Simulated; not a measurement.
# CuMgBi, r2SCAN with spin-orbit coupling: a self-consistent calculation at fixed positions

Program: an electronic-structure code (development build), plane waves with its own PAW datasets. The cell is a known structure type with other elements put in, at an estimated volume. It was generated, and needn't be a real material.

## Input

Lengths are in Å, energies in eV and positions fractional. Keys for the starting density, mixing and convergence are left out.

```yaml
crystal:
  lattice:
    - [0.0, 3.26245, 3.26245]
    - [3.26245, 0.0, 3.26245]
    - [3.26245, 3.26245, 0.0]
  atoms:
    - { symbol: Cu, position: [0.25, 0.25, 0.25] }
    - { symbol: Mg, position: [0.5, 0.5, 0.5] }
    - { symbol: Bi, position: [0.0, 0.0, 0.0] }
kpoints:
  mp_grid: { grid: [5, 5, 5], shift: [0.0, 0.0, 0.0] }
magnetization:
  noncollinear: true
  spin_orbit: true
scf:
  occupations: { method: fermi_dirac }
hamiltonian:
  pseudopotentials: { kind: paw_fr }
  xc: r2scan
basis:
  ecutwfc: 500
```

## Result

- Free energy: -20933.5318 eV per cell, -6977.8439 eV per atom (its zero depends on the PAW datasets)
- Energy extrapolated to zero smearing: -20933.5230 eV per cell
- Valence electrons: 44
- k-points at the start of the run: 10
- Spin: spinor wavefunctions, with every site's spin moment under 0.01 μB

Electrons near each atom are the smooth valence density's integral over a sphere (radii in Å: Cu 1.40, Mg 1.40, Bi 1.40). The spheres may overlap, only waves up to 11 Å⁻¹ are summed, and the values aren't ionic charges.

| Atom | Electrons |
|---|---|
| Cu 1 | 18.36 |
| Mg 2 | 8.75 |
| Bi 3 | 12.99 |

Long-wave Fourier components of the smooth valence density, as its integral over the cell times exp(-iG·r), in electrons:

| h k l | d, Å | Re | Im |
|---|---|---|---|
| 0 1 0 | 3.767 | 2.09 | -15.9 |
| 1 0 0 | 3.767 | 2.09 | -15.9 |
| 0 0 1 | 3.767 | 2.09 | -15.9 |
| 1 1 1 | 3.767 | 2.09 | 15.9 |
| 0 1 1 | 3.262 | 0.81 | 0.00 |
| 1 0 1 | 3.262 | 0.81 | 0.00 |
| 1 1 0 | 3.262 | 0.81 | 0.00 |
| 0 1 -1 | 2.307 | 24.4 | 0.00 |
| 1 0 -1 | 2.307 | 24.4 | 0.00 |
| 1 -1 0 | 2.307 | 24.4 | 0.00 |
| 1 1 2 | 2.307 | 24.4 | 0.00 |
| 1 2 1 | 2.307 | 24.4 | 0.00 |
| 2 1 1 | 2.307 | 24.4 | 0.00 |
| 0 2 1 | 1.967 | -1.51 | 11.2 |

This state isn't known to be the ground state.
